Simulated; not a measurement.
# S8Lu4Cd2, a composed functional: a self-consistent calculation at fixed positions

Program: an electronic-structure code (development build), plane waves with its own PAW datasets. The cell is strained, with displaced atoms. It was generated, and needn't be a real material.

## Input

Lengths are in Å, energies in eV and positions fractional. Keys for the starting density, mixing and convergence are left out.

```yaml
crystal:
  lattice:
    - [0.08694, 5.544912, 5.468906]
    - [5.391124, -0.200357, 5.756203]
    - [5.381329, 5.822413, -0.190561]
  atoms:
    - { symbol: S, position: [0.377414, 0.375006, 0.380411] }
    - { symbol: S, position: [0.425601, 0.884093, 0.85705] }
    - { symbol: S, position: [0.364829, 0.36726, 0.890218] }
    - { symbol: S, position: [0.878742, 0.393877, 0.87687] }
    - { symbol: S, position: [0.886611, 0.375781, 0.384599] }
    - { symbol: S, position: [0.860834, 0.857997, 0.884797] }
    - { symbol: S, position: [0.39413, 0.830378, 0.404412] }
    - { symbol: S, position: [0.882469, 0.843533, 0.390871] }
    - { symbol: Lu, position: [0.618243, 0.658417, 0.601071] }
    - { symbol: Lu, position: [0.126322, 0.614439, 0.644044] }
    - { symbol: Lu, position: [0.593889, 0.639613, 0.155494] }
    - { symbol: Lu, position: [0.659363, 0.108018, 0.623089] }
    - { symbol: Cd, position: [0.002888, 0.016101, 0.99458] }
    - { symbol: Cd, position: [0.206158, 0.292752, 0.229287] }
kpoints:
  mp_grid: { grid: [3, 3, 3], shift: [0.0, 0.5, 0.0] }
magnetization:
  spin_polarized: false
scf:
  occupations: { method: gaussian, width: 0.0675 }
  lower_state_search: "off"
hamiltonian:
  pseudopotentials: { kind: paw }
  xc: { exchange: r2scan, correlation: pbe }
basis:
  ecutwfc: 500
```

## Result

- Free energy: -82772.6445 eV per cell, -5912.3317 eV per atom (its zero depends on the PAW datasets)
- Energy extrapolated to zero smearing: -82772.6445 eV per cell
- Valence electrons: 188
- k-points at the start of the run: 14
- Spin: not polarised

Electrons near each atom are the smooth valence density's integral over a sphere (radii in Å: S 1.32, Lu 1.40, Cd 1.40). The spheres may overlap, only waves up to 11 Å⁻¹ are summed, and the values aren't ionic charges.

| Atom | Electrons |
|---|---|
| S 1 | 5.39 |
| S 2 | 5.49 |
| S 3 | 5.49 |
| S 4 | 5.40 |
| S 5 | 5.84 |
| S 6 | 5.47 |
| S 7 | 5.61 |
| S 8 | 5.45 |
| Lu 9 | 22.88 |
| Lu 10 | 22.78 |
| Lu 11 | 22.82 |
| Lu 12 | 22.71 |
| Cd 13 | 18.57 |
| Cd 14 | 19.21 |

Long-wave Fourier components of the smooth valence density, as its integral over the cell times exp(-iG·r), in electrons:

| h k l | d, Å | Re | Im |
|---|---|---|---|
| 0 1 0 | 6.643 | -15.5 | 19.6 |
| 0 0 1 | 6.625 | -16.3 | 12.2 |
| 1 1 1 | 6.361 | -21.2 | -13.0 |
| 1 0 0 | 6.225 | -9.61 | 14.2 |
| 1 0 1 | 5.768 | 3.16 | -5.91 |
| 1 1 0 | 5.692 | -4.73 | -1.65 |
| 0 1 1 | 5.342 | 1.25 | 0.30 |
| 0 1 -1 | 4.232 | 29.6 | -18.6 |
| 1 1 2 | 3.949 | 30.7 | -1.31 |
| 1 2 1 | 3.932 | 30.8 | -5.36 |
| 2 1 1 | 3.893 | 29.0 | 2.99 |
| 1 -1 0 | 3.890 | 28.5 | 28.7 |
| 1 0 -1 | 3.860 | 31.7 | -12.9 |
| 1 0 2 | 3.538 | 29.2 | 41.1 |

This state isn't known to be the ground state.
